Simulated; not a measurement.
# Ce2H2Ge2Mn2, PBE +U: a self-consistent calculation at fixed positions

Program: an electronic-structure code (development build), plane waves with its own PAW datasets. The cell is a known structure type with other elements put in, at an estimated volume. It was generated, and needn't be a real material.

## Input

Lengths are in Å, energies in eV and positions fractional. Keys for the starting density, mixing and convergence are left out.

```yaml
crystal:
  lattice:
    - [4.04795315, 0.0, 0.0]
    - [0.0, 4.04795315, 0.0]
    - [0.0, 0.0, 7.75022701]
  atoms:
    - { symbol: Ce, position: [0.25, 0.25, 0.6709], spin: 1.0 }
    - { symbol: Ce, position: [0.75, 0.75, 0.3291], spin: 1.0 }
    - { symbol: H, position: [0.25, 0.75, 0.5], spin: 0.0 }
    - { symbol: H, position: [0.75, 0.25, 0.5], spin: 0.0 }
    - { symbol: Ge, position: [0.25, 0.25, 0.1643], spin: 0.0 }
    - { symbol: Ge, position: [0.75, 0.75, 0.8357], spin: 0.0 }
    - { symbol: Mn, position: [0.75, 0.25, 0.0], spin: 4.5 }
    - { symbol: Mn, position: [0.25, 0.75, 0.0], spin: 4.5 }
kpoints:
  mp_grid: { grid: [5, 5, 3], shift: [0.5, 0.5, 0.5] }
magnetization:
  spin_polarized: true
scf:
  occupations: { method: gaussian, width: 0.1026 }
hamiltonian:
  pseudopotentials: { kind: paw }
  xc: pbe
  hubbard:
    projectors: all-electron-ortho-atomic
    sites:
      - { species: Ce, l: f, u_eff: 3.37 }
      - { species: Mn, l: d, u_eff: 4.05 }
basis:
  ecutwfc: 420
```

## Result

- Free energy: -29568.6364 eV per cell, -3696.0796 eV per atom (its zero depends on the PAW datasets)
- Energy extrapolated to zero smearing: -29568.6335 eV per cell
- Valence electrons: 84
- k-points at the start of the run: 38 (the crystal's symmetry wasn't imposed)
- Spin: collinear
- Total spin moment of the cell: about 0.0 μB

Electrons near each atom are the smooth valence density's integral over a sphere (radii in Å: Ce 1.40, H 0.66, Ge 1.40, Mn 1.40). The spheres may overlap, only waves up to 11 Å⁻¹ are summed, and the values aren't ionic charges. The spin moments are the program's own, from other spheres that don't overlap.

| Atom | Electrons | Spin moment, μB |
|---|---|---|
| Ce 1 | 9.38 | -0.93 |
| Ce 2 | 9.38 | 0.93 |
| H 3 | 0.67 | 0.00 |
| H 4 | 0.67 | 0.00 |
| Ge 5 | 13.49 | 0.00 |
| Ge 6 | 13.49 | 0.00 |
| Mn 7 | 14.64 | 3.74 |
| Mn 8 | 14.64 | -3.74 |

Long-wave Fourier components of the smooth valence density, as its integral over the cell times exp(-iG·r), in electrons:

| h k l | d, Å | Re | Im |
|---|---|---|---|
| 0 0 1 | 7.750 | 29.9 | 0.00 |
| 0 0 2 | 3.875 | 7.56 | 0.00 |
| 0 1 1 | 3.588 | -7.93 | 0.00 |
| 0 1 -1 | 3.588 | 7.93 | 0.00 |
| 1 0 1 | 3.588 | -7.94 | 0.00 |
| 1 0 -1 | 3.588 | 7.94 | 0.00 |
| 1 1 0 | 2.862 | -5.77 | 0.00 |
| 1 -1 0 | 2.862 | 5.77 | 0.00 |
| 0 1 2 | 2.799 | -23.2 | 0.00 |
| 0 1 -2 | 2.799 | 23.2 | 0.00 |
| 1 0 2 | 2.799 | -23.2 | 0.00 |
| 1 0 -2 | 2.799 | 23.2 | 0.00 |
| 1 1 1 | 2.685 | 12.1 | 0.00 |
| 1 1 -1 | 2.685 | 12.1 | 0.00 |

This state isn't known to be the ground state. An open f shell has many self-consistent states, and a run often ends in a higher one.
